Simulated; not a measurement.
# GeS4CsLu2, a composed functional: a self-consistent calculation at fixed positions

Program: an electronic-structure code (development build), plane waves with its own PAW datasets. The cell is a slab in vacuum. It was generated, and needn't be a real material.

## Input

Lengths are in Å, energies in eV and positions fractional. Keys for the starting density, mixing and convergence are left out.

```yaml
crystal:
  lattice:
    - [6.595533, 0.0, 0.0]
    - [-0.98141, 6.588836, 0.0]
    - [0.0, 0.0, 20.46960982]
  atoms:
    - { symbol: Ge, position: [0.124563, 0.107108, 0.56632738] }
    - { symbol: S, position: [0.763661, 0.115577, 0.58475027] }
    - { symbol: S, position: [0.268727, 0.253541, 0.4670197] }
    - { symbol: S, position: [0.115096, 0.741033, 0.55638802] }
    - { symbol: S, position: [0.75918, 0.775967, 0.41524973] }
    - { symbol: Cs, position: [0.564801, 0.597917, 0.56792839] }
    - { symbol: Lu, position: [0.615602, 0.097024, 0.44893647] }
    - { symbol: Lu, position: [0.130718, 0.572685, 0.44179253] }
kpoints:
  mp_grid: { grid: [3, 3, 1], shift: [0.0, 0.0, 0.0] }
magnetization:
  spin_polarized: false
scf:
  occupations: { method: cold, width: 0.0103 }
  lower_state_search: "off"
hamiltonian:
  pseudopotentials: { kind: paw }
  xc: { exchange: r2scan, correlation: pbesol }
efield:
  axis: 3
  dipole_correction: true
basis:
  ecutwfc: 500
```

## Result

- Free energy: -43155.6772 eV per cell, -5394.4596 eV per atom (its zero depends on the PAW datasets)
- Energy extrapolated to zero smearing: -43155.6771 eV per cell
- Valence electrons: 97
- k-points at the start of the run: 5
- Spin: not polarised

Electrons near each atom are the smooth valence density's integral over a sphere (radii in Å: Ge 1.40, S 1.32, Cs 1.40, Lu 1.40). The spheres may overlap, only waves up to 11 Å⁻¹ are summed, and the values aren't ionic charges.

| Atom | Electrons |
|---|---|
| Ge 1 | 12.70 |
| S 2 | 5.23 |
| S 3 | 5.50 |
| S 4 | 5.34 |
| S 5 | 5.27 |
| Cs 6 | 6.71 |
| Lu 7 | 22.66 |
| Lu 8 | 22.73 |

Long-wave Fourier components of the smooth valence density, as its integral over the cell times exp(-iG·r), in electrons:

| h k l | d, Å | Re | Im |
|---|---|---|---|
| 0 0 1 | 20.470 | -88.7 | -6.48 |
| 0 0 2 | 10.235 | 66.2 | 12.7 |
| 0 0 3 | 6.823 | -35.9 | -18.2 |
| 0 1 0 | 6.589 | 6.93 | -5.06 |
| 1 0 0 | 6.524 | 5.28 | -5.62 |
| 0 1 1 | 6.272 | -3.62 | 9.69 |
| 0 1 -1 | 6.272 | -8.91 | 0.71 |
| 1 0 1 | 6.215 | -2.94 | 8.34 |
| 1 0 -1 | 6.215 | -6.21 | 3.57 |
| 0 1 2 | 5.540 | 0.63 | -13.3 |
| 0 1 -2 | 5.540 | 8.44 | 2.40 |
| 1 0 2 | 5.501 | -0.29 | -11.1 |
| 1 0 -2 | 5.501 | 5.52 | -1.95 |
| 0 0 4 | 5.117 | 5.36 | 22.5 |

This state isn't known to be the ground state.
